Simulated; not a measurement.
# Ga2Na2As3PK4, r2SCAN: a self-consistent calculation at fixed positions

Program: an electronic-structure code (development build), plane waves with its own PAW datasets. The cell is a crystal's, with a point defect. It was generated, and needn't be a real material.

## Input

Lengths are in Å, energies in eV and positions fractional. Keys for the starting density, mixing and convergence are left out.

```yaml
crystal:
  lattice:
    - [-0.033493, -0.031537, 6.703159]
    - [6.796692, -0.006218, -0.034306]
    - [3.408255, 7.495832, -3.404255]
  atoms:
    - { symbol: Ga, position: [0.760998, 0.488378, 0.996773] }
    - { symbol: Ga, position: [0.247372, 0.4925, 0.002374] }
    - { symbol: Na, position: [0.254759, 0.012853, 0.999236] }
    - { symbol: Na, position: [0.756087, 0.996882, 0.010277] }
    - { symbol: As, position: [0.577946, 0.603387, 0.188995] }
    - { symbol: As, position: [0.394605, 0.389661, 0.797208] }
    - { symbol: As, position: [0.905985, 0.793742, 0.822575] }
    - { symbol: P, position: [0.098389, 0.190935, 0.191721] }
    - { symbol: K, position: [0.825451, 0.405093, 0.655454] }
    - { symbol: K, position: [0.17753, 0.575081, 0.337953] }
    - { symbol: K, position: [0.651035, 0.069073, 0.341751] }
    - { symbol: K, position: [0.338633, 0.921981, 0.650865] }
kpoints:
  mp_grid: { grid: [3, 3, 3], shift: [0.5, 0.5, 0.5] }
magnetization:
  spin_polarized: false
scf:
  occupations: { method: fermi_dirac }
  lower_state_search: "off"
hamiltonian:
  pseudopotentials: { kind: paw }
  xc: r2scan
basis:
  ecutwfc: 500
```

## Result

- Free energy: -32087.8917 eV per cell, -2673.9910 eV per atom (its zero depends on the PAW datasets)
- Energy extrapolated to zero smearing: -32087.8914 eV per cell
- Valence electrons: 130
- k-points at the start of the run: 14
- Spin: not polarised

Electrons near each atom are the smooth valence density's integral over a sphere (radii in Å: Ga 1.40, Na 1.40, As 1.40, P 1.39, K 1.40). The spheres may overlap, only waves up to 11 Å⁻¹ are summed, and the values aren't ionic charges.

| Atom | Electrons |
|---|---|
| Ga 1 | 11.89 |
| Ga 2 | 11.94 |
| Na 3 | 8.33 |
| Na 4 | 8.31 |
| As 5 | 14.05 |
| As 6 | 14.04 |
| As 7 | 14.10 |
| P 8 | 4.38 |
| K 9 | 7.82 |
| K 10 | 7.83 |
| K 11 | 7.83 |
| K 12 | 7.83 |

Long-wave Fourier components of the smooth valence density, as its integral over the cell times exp(-iG·r), in electrons:

| h k l | d, Å | Re | Im |
|---|---|---|---|
| 0 0 1 | 7.483 | 40.6 | 8.10 |
| 0 1 0 | 6.193 | -22.8 | 6.50 |
| 0 1 1 | 6.184 | -11.1 | 4.92 |
| 1 0 -1 | 6.139 | -3.43 | -5.77 |
| 1 0 0 | 6.096 | -8.66 | 2.84 |
| 1 -1 -1 | 4.796 | 2.10 | -8.66 |
| 1 1 0 | 4.748 | 1.09 | 9.51 |
| 1 -1 -2 | 4.048 | -16.8 | -2.98 |
| 1 -1 0 | 4.028 | 13.9 | -3.78 |
| 0 1 -1 | 4.025 | -12.3 | 1.40 |
| 1 1 -1 | 4.024 | 12.6 | 7.51 |
| 1 0 -2 | 4.020 | 6.32 | -8.59 |
| 0 1 2 | 4.018 | 4.17 | -3.28 |
| 1 1 1 | 3.995 | -12.9 | 0.09 |

This state isn't known to be the ground state.
